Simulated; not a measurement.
# Au2InYb, r2SCAN: a self-consistent calculation at fixed positions

Program: an electronic-structure code (development build), plane waves with its own PAW datasets. The cell is a known structure type with other elements put in, then strained and with its atoms displaced. It was generated, and needn't be a real material.

## Input

Lengths are in Å, energies in eV and positions fractional. Keys for the starting density, mixing and convergence are left out.

```yaml
crystal:
  lattice:
    - [-0.002812, 3.456173, 3.477971]
    - [3.44525, 0.018805, 3.456354]
    - [3.466781, 3.456087, -0.002726]
  atoms:
    - { symbol: Au, position: [0.23826, 0.221871, 0.264113] }
    - { symbol: Au, position: [0.721227, 0.747896, 0.751527] }
    - { symbol: In, position: [0.033963, 0.002262, 0.991686] }
    - { symbol: Yb, position: [0.484105, 0.498567, 0.531748] }
kpoints:
  mp_grid: { grid: [5, 5, 5], shift: [0.0, 0.0, 0.5] }
magnetization:
  spin_polarized: false
scf:
  occupations: { method: fermi_dirac }
  lower_state_search: standard
hamiltonian:
  pseudopotentials: { kind: paw }
  xc: r2scan
basis:
  ecutwfc: 500
```

## Result

- Free energy: -45747.3646 eV per cell, -11436.8411 eV per atom (its zero depends on the PAW datasets)
- Energy extrapolated to zero smearing: -45747.2954 eV per cell
- Valence electrons: 75
- k-points at the start of the run: 63
- Spin: not polarised

Electrons near each atom are the smooth valence density's integral over a sphere (radii in Å: Au 1.40, In 1.40, Yb 1.40). The spheres may overlap, only waves up to 11 Å⁻¹ are summed, and the values aren't ionic charges.

| Atom | Electrons |
|---|---|
| Au 1 | 17.94 |
| Au 2 | 17.95 |
| In 3 | 11.50 |
| Yb 4 | 22.11 |

Long-wave Fourier components of the smooth valence density, as the integral over the cell of the density times exp(-iG·r), in electrons:

| h k l | d, Å | Re | Im |
|---|---|---|---|
| 1 0 0 | 4.002 | -11.3 | -4.06 |
| 0 0 1 | 4.002 | -10.4 | 4.30 |
| 1 1 1 | 3.998 | -9.36 | 0.16 |
| 0 1 0 | 3.969 | -7.27 | -0.07 |
| 1 1 0 | 3.468 | 0.23 | -5.81 |
| 0 1 1 | 3.457 | -0.37 | -4.27 |
| 1 0 1 | 3.447 | -0.09 | -5.18 |
| 1 0 -1 | 2.457 | 38.4 | 5.96 |
| 2 1 1 | 2.452 | 38.1 | 3.44 |
| 1 1 2 | 2.448 | 38.5 | -2.48 |
| 1 2 1 | 2.440 | 38.3 | 2.69 |
| 0 1 -1 | 2.438 | 38.5 | 5.23 |
| 1 -1 0 | 2.434 | 38.8 | 0.69 |
| 2 1 0 | 2.096 | -7.30 | -4.64 |

This state isn't known to be the ground state.
